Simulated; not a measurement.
# Sr6Ge4N4, r2SCAN: a self-consistent calculation at fixed positions

Program: an electronic-structure code (development build), plane waves with its own PAW datasets. The cell is strained, with displaced atoms. It was generated, and needn't be a real material.

## Input

Lengths are in Å, energies in eV and positions fractional. Keys for the starting density, mixing and convergence are left out.

```yaml
crystal:
  lattice:
    - [8.931763, -0.002243, 0.002398]
    - [-0.000964, 3.833701, -0.002194]
    - [-3.636474, -0.004125, 8.826198]
  atoms:
    - { symbol: Sr, position: [0.328527, 0.25105, 0.944894] }
    - { symbol: Sr, position: [0.677875, 0.756264, 0.053237] }
    - { symbol: Sr, position: [0.495623, 0.251123, 0.674597] }
    - { symbol: Sr, position: [0.46366, 0.772826, 0.312757] }
    - { symbol: Sr, position: [0.132953, 0.247745, 0.361191] }
    - { symbol: Sr, position: [0.893426, 0.759837, 0.669695] }
    - { symbol: Ge, position: [0.749593, 0.233397, 0.349037] }
    - { symbol: Ge, position: [0.257359, 0.749956, 0.650741] }
    - { symbol: Ge, position: [0.914361, 0.249285, 0.944816] }
    - { symbol: Ge, position: [0.086041, 0.71867, 0.053112] }
    - { symbol: "N", position: [0.675557, 0.240511, 0.53105] }
    - { symbol: "N", position: [0.307443, 0.737779, 0.48486] }
    - { symbol: "N", position: [0.598401, 0.260207, 0.188896] }
    - { symbol: "N", position: [0.417614, 0.74043, 0.811183] }
kpoints:
  mp_grid: { grid: [2, 5, 2], shift: [0.5, 0.0, 0.0] }
magnetization:
  spin_polarized: false
scf:
  occupations: { method: fermi_dirac }
  lower_state_search: "off"
hamiltonian:
  pseudopotentials: { kind: paw }
  xc: r2scan
basis:
  ecutwfc: 500
```

## Result

- Free energy: -40089.8770 eV per cell, -2863.5626 eV per atom (its zero depends on the PAW datasets)
- Energy extrapolated to zero smearing: -40089.8398 eV per cell
- Valence electrons: 136
- k-points at the start of the run: 10
- Spin: not polarised

Electrons near each atom are the smooth valence density's integral over a sphere (radii in Å: Sr 1.40, Ge 1.40, N 1.02). The spheres may overlap, only waves up to 11 Å⁻¹ are summed, and the values aren't ionic charges.

| Atom | Electrons |
|---|---|
| Sr 1 | 8.12 |
| Sr 2 | 8.13 |
| Sr 3 | 8.24 |
| Sr 4 | 8.12 |
| Sr 5 | 8.14 |
| Sr 6 | 8.05 |
| Ge 7 | 13.95 |
| Ge 8 | 14.34 |
| Ge 9 | 13.07 |
| Ge 10 | 13.07 |
| N 11 | 4.69 |
| N 12 | 4.97 |
| N 13 | 5.15 |
| N 14 | 5.14 |

Long-wave Fourier components of the smooth valence density, as the integral over the cell of the density times exp(-iG·r), in electrons:

| h k l | d, Å | Re | Im |
|---|---|---|---|
| 0 0 1 | 8.827 | 2.80 | 1.47 |
| 1 0 0 | 8.259 | -2.48 | -2.91 |
| 1 0 -1 | 7.658 | 0.97 | 2.35 |
| 1 0 1 | 5.134 | 28.4 | 2.85 |
| 1 0 -2 | 4.708 | 25.1 | -2.44 |
| 2 0 -1 | 4.446 | 44.0 | -3.10 |
| 0 0 2 | 4.414 | 10.1 | -0.32 |
| 2 0 0 | 4.130 | -8.36 | 3.17 |
| 0 1 0 | 3.834 | -0.09 | -0.21 |
| 2 0 -2 | 3.829 | 9.34 | -2.98 |
| 0 1 -1 | 3.518 | 8.39 | 1.78 |
| 0 1 1 | 3.515 | -14.4 | 0.37 |
| 1 -1 0 | 3.478 | -28.9 | 2.37 |
| 1 1 0 | 3.476 | 25.4 | 3.39 |

This state isn't known to be the ground state.
